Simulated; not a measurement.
# KCrF6Cs2, r2SCAN: a self-consistent calculation at fixed positions

Program: an electronic-structure code (development build), plane waves with its own PAW datasets. The cell is a slab in vacuum. It was generated, and needn't be a real material.

## Input

Lengths are in Å, energies in eV and positions fractional. Keys for the starting density, mixing and convergence are left out.

```yaml
crystal:
  lattice:
    - [6.478817, 0.0, 0.0]
    - [-0.053592, 6.465681, 0.0]
    - [0.0, 0.0, 19.73238193]
  atoms:
    - { symbol: K, position: [0.894385, 0.124293, 0.56804155] }
    - { symbol: Cr, position: [0.371472, 0.604364, 0.56830105] }
    - { symbol: F, position: [0.595168, 0.817654, 0.56693598] }
    - { symbol: F, position: [0.89589, 0.122025, 0.43076401] }
    - { symbol: F, position: [0.155561, 0.401815, 0.56923599] }
    - { symbol: F, position: [0.390862, 0.597203, 0.46538858] }
    - { symbol: F, position: [0.596747, 0.391041, 0.56002457] }
    - { symbol: F, position: [0.181966, 0.84279, 0.56465019] }
    - { symbol: Cs, position: [0.393753, 0.116857, 0.45532826] }
    - { symbol: Cs, position: [0.889217, 0.611287, 0.45553871] }
kpoints:
  mp_grid: { grid: [3, 3, 1], shift: [0.5, 0.0, 0.0] }
magnetization:
  spin_polarized: true
scf:
  occupations: { method: fermi_dirac }
hamiltonian:
  pseudopotentials: { kind: paw }
  xc: r2scan
efield:
  axis: 3
  dipole_correction: true
basis:
  ecutwfc: 500
```

## Result

- Free energy: -21166.5823 eV per cell, -2116.6582 eV per atom (its zero depends on the PAW datasets)
- Energy extrapolated to zero smearing: -21166.5822 eV per cell
- Valence electrons: 83
- k-points at the start of the run: 5
- Spin: collinear
- Total spin moment of the cell: about 3.0 μB

Electrons near each atom are the smooth valence density's integral over a sphere (radii in Å: K 1.40, Cr 1.40, F 0.96, Cs 1.40). The spheres may overlap, only waves up to 11 Å⁻¹ are summed, and the values aren't ionic charges. The spin moments are the program's own, from other spheres that don't overlap.

| Atom | Electrons | Spin moment, μB |
|---|---|---|
| K 1 | 7.85 | 0.00 |
| Cr 2 | 13.38 | 2.42 |
| F 3 | 6.71 | 0.01 |
| F 4 | 6.67 | 0.00 |
| F 5 | 6.74 | 0.03 |
| F 6 | 6.68 | -0.03 |
| F 7 | 6.71 | 0.01 |
| F 8 | 6.71 | 0.02 |
| Cs 9 | 6.68 | 0.00 |
| Cs 10 | 6.68 | 0.00 |

Long-wave Fourier components of the smooth valence density, as its integral over the cell times exp(-iG·r), in electrons:

| h k l | d, Å | Re | Im |
|---|---|---|---|
| 0 0 1 | 19.732 | -76.2 | 11.2 |
| 0 0 2 | 9.866 | 57.4 | -19.8 |
| 0 0 3 | 6.577 | -31.3 | 23.8 |
| 1 0 0 | 6.479 | -6.91 | -8.13 |
| 0 1 0 | 6.466 | -9.20 | 4.62 |
| 1 0 1 | 6.155 | 11.2 | 3.76 |
| 1 0 -1 | 6.155 | 2.35 | 11.5 |
| 0 1 1 | 6.144 | 5.10 | -8.76 |
| 0 1 -1 | 6.144 | 12.5 | -0.17 |
| 1 0 2 | 5.415 | -14.0 | 0.65 |
| 1 0 -2 | 5.415 | 1.43 | -13.0 |
| 0 1 2 | 5.408 | -1.13 | 11.5 |
| 0 1 -2 | 5.408 | -14.1 | -3.53 |
| 0 0 4 | 4.933 | 3.70 | -22.4 |

This state isn't known to be the ground state.
